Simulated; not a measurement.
# O4Cd2ILu, a composed functional: a self-consistent calculation at fixed positions

Program: an electronic-structure code (development build), plane waves with its own PAW datasets. The cell is a known structure type with other elements put in, at an estimated volume. It was generated, and needn't be a real material.

## Input

Lengths are in Å, energies in eV and positions fractional. Keys for the starting density, mixing and convergence are left out.

```yaml
crystal:
  lattice:
    - [3.693247, 0.0, 0.0]
    - [0.0, 3.693247, 0.0]
    - [0.0, 0.0, 9.0717]
  atoms:
    - { symbol: O, position: [0.0, 0.5, 0.1395] }
    - { symbol: O, position: [0.5, 0.0, 0.1395] }
    - { symbol: O, position: [0.0, 0.5, 0.8605] }
    - { symbol: O, position: [0.5, 0.0, 0.8605] }
    - { symbol: Cd, position: [0.5, 0.5, 0.258] }
    - { symbol: Cd, position: [0.5, 0.5, 0.742] }
    - { symbol: I, position: [0.0, 0.0, 0.5] }
    - { symbol: Lu, position: [0.0, 0.0, 0.0] }
kpoints:
  mp_grid: { grid: [3, 3, 1], shift: [0, 0, 0] }
magnetization:
  spin_polarized: false
scf:
  occupations: { method: cold, width: 0.191 }
hamiltonian:
  pseudopotentials: { kind: paw }
  xc:
    exchange: pbe
    correlation: pbe
    exx: { coeff: 0.197, omega: 0.133 }
basis:
  ecutwfc: 420
```

## Result

The hybrid ran on the mesh above. Its free energy and density were then corrected to a 5×5×2 mesh, by adding the change that a PBE run showed between the two meshes.

- Free energy: -41031.5134 eV per cell, -5128.9392 eV per atom (its zero depends on the PAW datasets)
- Valence electrons: 106
- k-points at the start of the run: 3
- Spin: not polarised

Electrons near each atom are the smooth valence density's integral over a sphere (radii in Å: O 0.95, Cd 1.40, I 1.40, Lu 1.40). The spheres may overlap, only waves up to 11 Å⁻¹ are summed, and the values aren't ionic charges.

| Atom | Electrons |
|---|---|
| O 1 | 5.68 |
| O 2 | 5.68 |
| O 3 | 5.68 |
| O 4 | 5.68 |
| Cd 5 | 18.87 |
| Cd 6 | 18.87 |
| I 7 | 15.10 |
| Lu 8 | 23.25 |

Long-wave Fourier components of the smooth valence density, as its integral over the cell times exp(-iG·r), in electrons:

| h k l | d, Å | Re | Im |
|---|---|---|---|
| 0 0 1 | 9.072 | 20.9 | 0.00 |
| 0 0 2 | 4.536 | -2.71 | 0.00 |
| 0 1 0 | 3.693 | 0.93 | 0.00 |
| 1 0 0 | 3.693 | 0.93 | 0.00 |
| 0 1 1 | 3.421 | 8.74 | 0.00 |
| 0 1 -1 | 3.421 | 8.74 | 0.00 |
| 1 0 1 | 3.421 | 8.74 | 0.00 |
| 1 0 -1 | 3.421 | 8.74 | 0.00 |
| 0 0 3 | 3.024 | -4.67 | 0.00 |
| 0 1 2 | 2.864 | 52.4 | 0.00 |
| 0 1 -2 | 2.864 | 52.4 | 0.00 |
| 1 0 2 | 2.864 | 52.4 | 0.00 |
| 1 0 -2 | 2.864 | 52.4 | 0.00 |
| 1 1 0 | 2.611 | 32.6 | 0.00 |

This state isn't known to be the ground state.
